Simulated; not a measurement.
# Se3Zr, PBE: a self-consistent calculation at fixed positions

Program: an electronic-structure code (development build), plane waves with its own PAW datasets. The cell is a known structure type with other elements put in, then strained and with its atoms displaced. It was generated, and needn't be a real material.

## Input

Lengths are in Å, energies in eV and positions fractional. Keys for the starting density, mixing and convergence are left out.

```yaml
crystal:
  lattice:
    - [4.487407, -0.018974, -0.123562]
    - [-0.018974, 4.463843, 0.1438]
    - [-0.123562, 0.1438, 4.402972]
  atoms:
    - { symbol: Se, position: [0.963408, 0.527659, 0.51626] }
    - { symbol: Se, position: [0.54494, 0.983765, 0.522239] }
    - { symbol: Se, position: [0.47505, 0.51382, 0.000595] }
    - { symbol: Zr, position: [0.004525, 0.99909, 0.006101] }
kpoints:
  mp_grid: { grid: [4, 4, 4], shift: [0.0, 0.0, 0.0] }
magnetization:
  spin_polarized: false
scf:
  occupations: { method: fermi_dirac }
  lower_state_search: "off"
hamiltonian:
  pseudopotentials: { kind: paw }
  xc: pbe
basis:
  ecutwfc: 420
```

## Result

- Free energy: -20591.5679 eV per cell, -5147.8920 eV per atom (its zero depends on the PAW datasets)
- Energy extrapolated to zero smearing: -20591.5024 eV per cell
- Valence electrons: 60
- k-points at the start of the run: 36
- Spin: not polarised

Electrons near each atom are the smooth valence density's integral over a sphere (radii in Å: Se 1.40, Zr 1.40). The spheres may overlap, only waves up to 11 Å⁻¹ are summed, and the values aren't ionic charges.

| Atom | Electrons |
|---|---|
| Se 1 | 14.89 |
| Se 2 | 14.89 |
| Se 3 | 14.87 |
| Zr 4 | 9.72 |

Long-wave Fourier components of the smooth valence density, as its integral over the cell times exp(-iG·r), in electrons:

| h k l | d, Å | Re | Im |
|---|---|---|---|
| 1 0 0 | 4.482 | -4.63 | 4.38 |
| 0 1 0 | 4.457 | -4.79 | 4.84 |
| 0 0 1 | 4.391 | -4.77 | 2.82 |
| 0 1 1 | 3.234 | -5.43 | -1.80 |
| 1 0 -1 | 3.227 | -4.41 | -7.10 |
| 1 -1 0 | 3.170 | -3.69 | 2.31 |
| 1 1 0 | 3.151 | -4.88 | 2.14 |
| 1 0 1 | 3.054 | -5.88 | -7.96 |
| 0 1 -1 | 3.032 | -4.79 | -2.23 |
| 1 -1 -1 | 2.680 | 33.3 | 4.89 |
| 1 1 1 | 2.568 | 33.3 | -3.12 |
| 1 1 -1 | 2.552 | 33.6 | 1.92 |
| 1 -1 1 | 2.472 | 30.8 | 0.00 |
| 2 0 0 | 2.241 | 27.2 | 1.67 |

This state isn't known to be the ground state.
